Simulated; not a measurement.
# Mn2O2, PBE +U: a self-consistent calculation at fixed positions

Program: an electronic-structure code (development build), plane waves with its own PAW datasets. The cell is a known structure type with other elements put in, at an estimated volume. It was generated, and needn't be a real material.

## Input

Lengths are in Å, energies in eV and positions fractional. Keys for the starting density, mixing and convergence are left out.

```yaml
crystal:
  lattice:
    - [4.46579339, 2.2328967, 2.2328967]
    - [2.2328967, 4.46579339, 2.2328967]
    - [2.2328967, 2.2328967, 4.46579339]
  atoms:
    - { symbol: Mn, position: [0.0, 0.0, 0.0], spin: 5.0 }
    - { symbol: Mn, position: [0.5, 0.5, 0.5], spin: -5.0 }
    - { symbol: O, position: [0.25, 0.25, 0.25] }
    - { symbol: O, position: [0.75, 0.75, 0.75] }
kpoints:
  mp_grid: { grid: [7, 7, 7], shift: [0.5, 0.5, 0.5] }
magnetization:
  spin_polarized: true
scf:
  occupations: { method: fermi_dirac }
hamiltonian:
  pseudopotentials: { kind: paw }
  xc: pbe
  hubbard:
    projectors: all-electron-ortho-atomic
    sites: [{ species: Mn, l: d, u_eff: 6.36 }]
basis:
  ecutwfc: 420
```

## Result

- Free energy: -8930.5960 eV per cell, -2232.6490 eV per atom (its zero depends on the PAW datasets)
- Energy extrapolated to zero smearing: -8930.5960 eV per cell
- Valence electrons: 42
- k-points at the start of the run: 44
- Spin: collinear
- Total spin moment of the cell: about 0.0 μB

Electrons near each atom are the smooth valence density's integral over a sphere (radii in Å: Mn 1.40, O 0.95). The spheres may overlap, only waves up to 11 Å⁻¹ are summed, and the values aren't ionic charges. The spin moments are the program's own, from other spheres that don't overlap.

| Atom | Electrons | Spin moment, μB |
|---|---|---|
| Mn 1 | 14.11 | 4.30 |
| Mn 2 | 14.11 | -4.30 |
| O 3 | 5.70 | 0.00 |
| O 4 | 5.70 | 0.00 |

Long-wave Fourier components of the smooth valence density, as its integral over the cell times exp(-iG·r), in electrons:

| h k l | d, Å | Re | Im |
|---|---|---|---|
| 2 2 2 | 2.578 | 10.7 | 0.00 |
| 0 1 1 | 2.578 | 10.7 | 0.00 |
| 1 0 1 | 2.578 | 10.7 | 0.00 |
| 1 1 0 | 2.578 | 10.7 | 0.00 |
| 1 1 2 | 2.233 | 23.8 | 0.00 |
| 1 2 1 | 2.233 | 23.8 | 0.00 |
| 2 1 1 | 2.233 | 23.8 | 0.00 |
| 3 2 3 | 1.579 | 15.4 | 0.00 |
| 3 3 2 | 1.579 | 15.4 | 0.00 |
| 2 3 3 | 1.579 | 15.4 | 0.00 |
| 0 1 -1 | 1.579 | 15.4 | 0.00 |
| 1 0 -1 | 1.579 | 15.4 | 0.00 |
| 1 -1 0 | 1.579 | 15.4 | 0.00 |
| 3 3 4 | 1.347 | 6.15 | 0.00 |

This state isn't known to be the ground state.
